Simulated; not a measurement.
# ReO6Sr2Zn, PBE: a self-consistent calculation at fixed positions

Program: an electronic-structure code (development build), plane waves with its own PAW datasets. The cell is strained, with displaced atoms. It was generated, and needn't be a real material.

## Input

Lengths are in Å, energies in eV and positions fractional. Keys for the starting density, mixing and convergence are left out.

```yaml
crystal:
  lattice:
    - [0.02521, 5.615039, 0.108193]
    - [5.668518, 0.02521, -0.175171]
    - [2.972551, 2.742495, -4.052215]
  atoms:
    - { symbol: Re, position: [0.521192, 0.502211, 0.985382] }
    - { symbol: O, position: [0.248156, 0.256011, 0.482909] }
    - { symbol: O, position: [0.73363, 0.734849, 0.516256] }
    - { symbol: O, position: [0.253423, 0.310863, 0.986502] }
    - { symbol: O, position: [0.28012, 0.780308, 0.019544] }
    - { symbol: O, position: [0.769425, 0.679073, 0.008954] }
    - { symbol: O, position: [0.721246, 0.21739, 0.994503] }
    - { symbol: Sr, position: [0.759783, 0.254725, 0.498122] }
    - { symbol: Sr, position: [0.273114, 0.754715, 0.469806] }
    - { symbol: Zn, position: [0.992126, 0.977721, 0.023522] }
kpoints:
  mp_grid: { grid: [4, 4, 5], shift: [0.0, 0.5, 0.5] }
magnetization:
  spin_polarized: false
scf:
  occupations: { method: fermi_dirac }
  lower_state_search: "off"
hamiltonian:
  pseudopotentials: { kind: paw }
  xc: pbe
basis:
  ecutwfc: 420
```

## Result

- Free energy: -24686.1830 eV per cell, -2468.6183 eV per atom (its zero depends on the PAW datasets)
- Energy extrapolated to zero smearing: -24686.1008 eV per cell
- Valence electrons: 83
- k-points at the start of the run: 40
- Spin: not polarised

Electrons near each atom are the smooth valence density's integral over a sphere (radii in Å: Re 1.40, O 0.95, Sr 1.40, Zn 1.40). The spheres may overlap, only waves up to 11 Å⁻¹ are summed, and the values aren't ionic charges.

| Atom | Electrons |
|---|---|
| Re 1 | 14.71 |
| O 2 | 5.67 |
| O 3 | 5.77 |
| O 4 | 5.75 |
| O 5 | 5.69 |
| O 6 | 5.79 |
| O 7 | 5.73 |
| Sr 8 | 8.05 |
| Sr 9 | 8.06 |
| Zn 10 | 11.68 |

Long-wave Fourier components of the smooth valence density, as its integral over the cell times exp(-iG·r), in electrons:

| h k l | d, Å | Re | Im |
|---|---|---|---|
| 0 1 1 | 4.767 | -0.97 | -1.10 |
| 1 0 0 | 4.685 | -3.56 | 1.83 |
| 1 0 1 | 4.516 | -3.83 | -0.50 |
| 0 1 0 | 4.494 | -3.96 | 1.35 |
| 0 0 1 | 4.011 | 17.7 | -2.05 |
| 1 1 1 | 4.007 | 17.2 | 1.02 |
| 1 -1 0 | 3.964 | 16.4 | -1.69 |
| 1 -1 -1 | 2.925 | 15.1 | -4.21 |
| 1 1 2 | 2.858 | 14.6 | -1.35 |
| 0 2 1 | 2.830 | 18.8 | 2.20 |
| 1 1 0 | 2.812 | 15.2 | -1.11 |
| 2 0 1 | 2.806 | 16.3 | -0.09 |
| 1 -1 1 | 2.724 | 13.5 | -2.30 |
| 0 1 2 | 2.478 | 1.61 | -2.78 |

This state isn't known to be the ground state.
